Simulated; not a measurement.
# Si2Mo2PrC, RPBE: a self-consistent calculation at fixed positions

Program: an electronic-structure code (development build), plane waves with its own PAW datasets. The cell is a slab in vacuum. It was generated, and needn't be a real material.

## Input

Lengths are in Å, energies in eV and positions fractional. Keys for the starting density, mixing and convergence are left out.

```yaml
crystal:
  lattice:
    - [4.156222, 0.0, 0.0]
    - [-0.131579, -5.212292, 0.0]
    - [0.0, 0.0, 19.19065312]
  atoms:
    - { symbol: Si, position: [0.484014, 0.780409, 0.5482501] }
    - { symbol: Si, position: [0.468861, 0.258321, 0.55505016] }
    - { symbol: Mo, position: [0.490994, 0.009772, 0.44844464] }
    - { symbol: Mo, position: [0.015192, 0.996717, 0.55707604] }
    - { symbol: Pr, position: [0.930591, 0.487385, 0.44292396] }
    - { symbol: C, position: [0.972162, 0.994022, 0.44672135] }
kpoints:
  mp_grid: { grid: [4, 4, 1], shift: [0.5, 0.5, 0.0] }
magnetization:
  spin_polarized: false
scf:
  occupations: { method: gaussian, width: 0.2758 }
  lower_state_search: "off"
hamiltonian:
  pseudopotentials: { kind: paw }
  xc: rpbe
efield:
  axis: 3
  dipole_correction: true
  amplitude: -0.1
basis:
  ecutwfc: 420
```

## Result

- Free energy: -18396.6595 eV per cell, -3066.1099 eV per atom (its zero depends on the PAW datasets)
- Energy extrapolated to zero smearing: -18396.3772 eV per cell
- Valence electrons: 53
- k-points at the start of the run: 8
- Spin: not polarised

Electrons near each atom are the smooth valence density's integral over a sphere (radii in Å: Si 1.40, Mo 1.40, Pr 1.40, C 1.06). The spheres may overlap, only waves up to 11 Å⁻¹ are summed, and the values aren't ionic charges.

| Atom | Electrons |
|---|---|
| Si 1 | 3.97 |
| Si 2 | 3.66 |
| Mo 3 | 13.14 |
| Mo 4 | 13.03 |
| Pr 5 | 10.45 |
| C 6 | 3.88 |

Long-wave Fourier components of the smooth valence density, as its integral over the cell times exp(-iG·r), in electrons:

| h k l | d, Å | Re | Im |
|---|---|---|---|
| 0 0 1 | 19.191 | -48.9 | -2.76 |
| 0 0 2 | 9.595 | 38.0 | 5.06 |
| 0 0 3 | 6.397 | -23.2 | -6.59 |
| 0 1 0 | 5.212 | 16.9 | -1.14 |
| 0 1 1 | 5.030 | -16.2 | 3.44 |
| 0 1 -1 | 5.030 | -15.4 | -1.40 |
| 0 0 4 | 4.798 | 8.07 | 7.20 |
| 0 1 2 | 4.580 | 13.5 | -4.93 |
| 0 1 -2 | 4.580 | 12.0 | 3.54 |
| 1 0 0 | 4.155 | 6.09 | 1.73 |
| 1 0 1 | 4.061 | -3.85 | 0.19 |
| 1 0 -1 | 4.061 | -7.26 | -3.40 |
| 0 1 3 | 4.041 | -9.39 | 5.31 |
| 0 1 -3 | 4.041 | -7.43 | -4.73 |

This state isn't known to be the ground state.
